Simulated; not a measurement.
# BaFeO3, r2SCAN: a self-consistent calculation at fixed positions

Program: an electronic-structure code (development build), plane waves with its own PAW datasets. The cell is a known structure type with other elements put in, at an estimated volume. It was generated, and needn't be a real material.

## Input

Lengths are in Å, energies in eV and positions fractional. Keys for the starting density, mixing and convergence are left out.

```yaml
crystal:
  lattice:
    - [4.02998046, 0.0, 0.0]
    - [0.0, 4.02998046, 0.0]
    - [0.0, 0.0, 4.02998046]
  atoms:
    - { symbol: Ba, position: [0.0, 0.0, 0.0] }
    - { symbol: Fe, position: [0.5, 0.5, 0.5] }
    - { symbol: O, position: [0.5, 0.5, 0.0] }
    - { symbol: O, position: [0.0, 0.5, 0.5] }
    - { symbol: O, position: [0.5, 0.0, 0.5] }
kpoints:
  mp_grid: { grid: [5, 5, 5], shift: [0.5, 0.5, 0.5] }
magnetization:
  spin_polarized: false
scf:
  occupations: { method: fermi_dirac }
  lower_state_search: "off"
hamiltonian:
  pseudopotentials: { kind: paw }
  xc: r2scan
basis:
  ecutwfc: 500
```

## Result

- Free energy: -12157.1933 eV per cell, -2431.4387 eV per atom (its zero depends on the PAW datasets)
- Energy extrapolated to zero smearing: -12157.0789 eV per cell
- Valence electrons: 44
- k-points at the start of the run: 10
- Spin: not polarised

Electrons near each atom are the smooth valence density's integral over a sphere (radii in Å: Ba 1.40, Fe 1.40, O 0.95). The spheres may overlap, only waves up to 11 Å⁻¹ are summed, and the values aren't ionic charges.

| Atom | Electrons |
|---|---|
| Ba 1 | 7.38 |
| Fe 2 | 15.93 |
| O 3 | 5.61 |
| O 4 | 5.61 |
| O 5 | 5.61 |

Long-wave Fourier components of the smooth valence density, as its integral over the cell times exp(-iG·r), in electrons:

| h k l | d, Å | Re | Im |
|---|---|---|---|
| 0 0 1 | 4.030 | -12.7 | 0.00 |
| 0 1 0 | 4.030 | -12.7 | 0.00 |
| 1 0 0 | 4.030 | -12.7 | 0.00 |
| 0 1 1 | 2.850 | 9.63 | 0.00 |
| 0 1 -1 | 2.850 | 9.63 | 0.00 |
| 1 0 1 | 2.850 | 9.63 | 0.00 |
| 1 0 -1 | 2.850 | 9.63 | 0.00 |
| 1 1 0 | 2.850 | 9.63 | 0.00 |
| 1 -1 0 | 2.850 | 9.63 | 0.00 |
| 1 1 1 | 2.327 | 3.17 | 0.00 |
| 1 1 -1 | 2.327 | 3.17 | 0.00 |
| 1 -1 1 | 2.327 | 3.17 | 0.00 |
| 1 -1 -1 | 2.327 | 3.17 | 0.00 |
| 0 0 2 | 2.015 | 18.4 | 0.00 |

This state isn't known to be the ground state.
